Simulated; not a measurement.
# O6TaNa2H5, a composed functional: a self-consistent calculation at fixed positions

Program: an electronic-structure code (development build), plane waves with its own PAW datasets. The cell is a crystal's, with a point defect. It was generated, and needn't be a real material.

## Input

Lengths are in Å, energies in eV and positions fractional. Keys for the starting density, mixing and convergence are left out.

```yaml
crystal:
  lattice:
    - [2.90407, 1.676089, 4.60701]
    - [-2.930873, 1.674582, 4.624546]
    - [-0.014707, -3.370758, 4.623127]
  atoms:
    - { symbol: O, position: [0.564521, 0.892116, 0.273412] }
    - { symbol: O, position: [0.291222, 0.586116, 0.874471] }
    - { symbol: O, position: [0.848675, 0.310986, 0.597187] }
    - { symbol: O, position: [0.397057, 0.127718, 0.69865] }
    - { symbol: O, position: [0.672526, 0.425347, 0.096925] }
    - { symbol: O, position: [0.152206, 0.71661, 0.379182] }
    - { symbol: Ta, position: [0.488513, 0.46395, 0.511124] }
    - { symbol: Na, position: [0.811164, 0.86085, 0.822775] }
    - { symbol: Na, position: [0.166009, 0.179332, 0.170818] }
    - { symbol: H, position: [0.630731, 0.945386, 0.371223] }
    - { symbol: H, position: [0.327572, 0.667532, 0.9679] }
    - { symbol: H, position: [0.318997, 0.070954, 0.661658] }
    - { symbol: H, position: [0.640325, 0.351629, 0.042711] }
    - { symbol: H, position: [0.042294, 0.629777, 0.381533] }
kpoints:
  mp_grid: { grid: [4, 4, 4], shift: [0.0, 0.0, 0.0] }
magnetization:
  spin_polarized: false
scf:
  occupations: { method: fermi_dirac }
  lower_state_search: "off"
hamiltonian:
  pseudopotentials: { kind: paw }
  xc: { exchange: pbe, correlation: vwn5 }
basis:
  ecutwfc: 420
```

## Result

- Free energy: -16552.8504 eV per cell, -1182.3465 eV per atom (its zero depends on the PAW datasets)
- Energy extrapolated to zero smearing: -16552.8504 eV per cell
- Valence electrons: 72
- k-points at the start of the run: 36
- Spin: not polarised

Electrons near each atom are the smooth valence density's integral over a sphere (radii in Å: O 0.95, Ta 1.40, Na 1.40, H 0.66). The spheres may overlap, only waves up to 11 Å⁻¹ are summed, and the values aren't ionic charges.

| Atom | Electrons |
|---|---|
| O 1 | 5.83 |
| O 2 | 5.87 |
| O 3 | 5.63 |
| O 4 | 6.14 |
| O 5 | 6.09 |
| O 6 | 5.94 |
| Ta 7 | 11.44 |
| Na 8 | 8.41 |
| Na 9 | 8.45 |
| H 10 | 0.96 |
| H 11 | 0.98 |
| H 12 | 1.60 |
| H 13 | 1.84 |
| H 14 | 1.07 |

Long-wave Fourier components of the smooth valence density, as its integral over the cell times exp(-iG·r), in electrons:

| h k l | d, Å | Re | Im |
|---|---|---|---|
| 0 1 0 | 4.751 | -5.47 | -2.55 |
| 0 0 1 | 4.746 | -4.75 | 0.18 |
| 1 0 0 | 4.737 | -10.3 | -2.01 |
| 1 1 1 | 4.618 | -18.4 | -1.24 |
| 0 1 1 | 4.095 | 3.80 | 1.58 |
| 1 0 1 | 4.074 | 0.06 | 0.50 |
| 1 1 0 | 4.073 | 4.55 | 2.76 |
| 1 -1 0 | 2.917 | 5.65 | -0.21 |
| 1 0 -1 | 2.915 | 8.23 | 1.54 |
| 0 1 -1 | 2.914 | 3.89 | 1.44 |
| 1 2 1 | 2.861 | -4.15 | 2.13 |
| 1 1 2 | 2.860 | -0.80 | 1.32 |
| 2 1 1 | 2.848 | -4.25 | 2.17 |
| 1 -1 -1 | 2.488 | 6.30 | 1.03 |

This state isn't known to be the ground state.
